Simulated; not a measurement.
# In, PBE: a self-consistent calculation at fixed positions

Program: an electronic-structure code (development build), plane waves with its own PAW datasets. The system is an isolated atom, molecule or cluster in a periodic box.

## Input

Lengths are in Å, energies in eV and positions fractional. Keys for the starting density, mixing and convergence are left out.

```yaml
crystal:
  lattice:
    - [8.089549, 0.0, 0.0]
    - [0.0, 9.714663, 0.0]
    - [0.0, 0.0, 9.451596]
  atoms:
    - { symbol: In, position: [0.968119, 0.027898, 0.664085] }
kpoints:
  mp_grid: { grid: [1, 1, 1], shift: [0.0, 0.0, 0.0] }
magnetization:
  spin_polarized: false
scf:
  occupations: { method: fermi_dirac }
  lower_state_search: "off"
hamiltonian:
  pseudopotentials: { kind: paw }
  xc: pbe
basis:
  ecutwfc: 420
```

## Result

- Free energy: -5595.5419 eV per cell, -5595.5419 eV per atom (its zero depends on the PAW datasets)
- Energy extrapolated to zero smearing: -5595.4080 eV per cell
- Valence electrons: 13
- k-points at the start of the run: 1
- Spin: not polarised

Electrons near each atom are the smooth valence density's integral over a sphere (radii in Å: In 1.40). The spheres may overlap, only waves up to 11 Å⁻¹ are summed, and the values aren't ionic charges.

| Atom | Electrons |
|---|---|
| In 1 | 11.24 |

Long-wave Fourier components of the smooth valence density, as its integral over the cell times exp(-iG·r), in electrons:

| h k l | d, Å | Re | Im |
|---|---|---|---|
| 0 1 0 | 9.715 | 11.9 | -2.11 |
| 0 0 1 | 9.452 | -6.21 | 10.4 |
| 1 0 0 | 8.089 | 11.6 | 2.35 |
| 0 1 1 | 6.774 | -4.04 | 10.6 |
| 0 1 -1 | 6.774 | -7.43 | -8.55 |
| 1 1 0 | 6.216 | 11.1 | 0.28 |
| 1 -1 0 | 6.216 | 10.3 | 4.08 |
| 1 0 1 | 6.146 | -7.47 | 8.17 |
| 1 0 -1 | 6.146 | -3.69 | -10.4 |
| 1 1 1 | 5.194 | -5.60 | 8.83 |
| 1 1 -1 | 5.194 | -5.15 | -9.10 |
| 1 -1 1 | 5.194 | -8.29 | 6.37 |
| 1 -1 -1 | 5.194 | -1.71 | -10.3 |
| 0 2 0 | 4.857 | 9.51 | -3.48 |

This state isn't known to be the ground state.
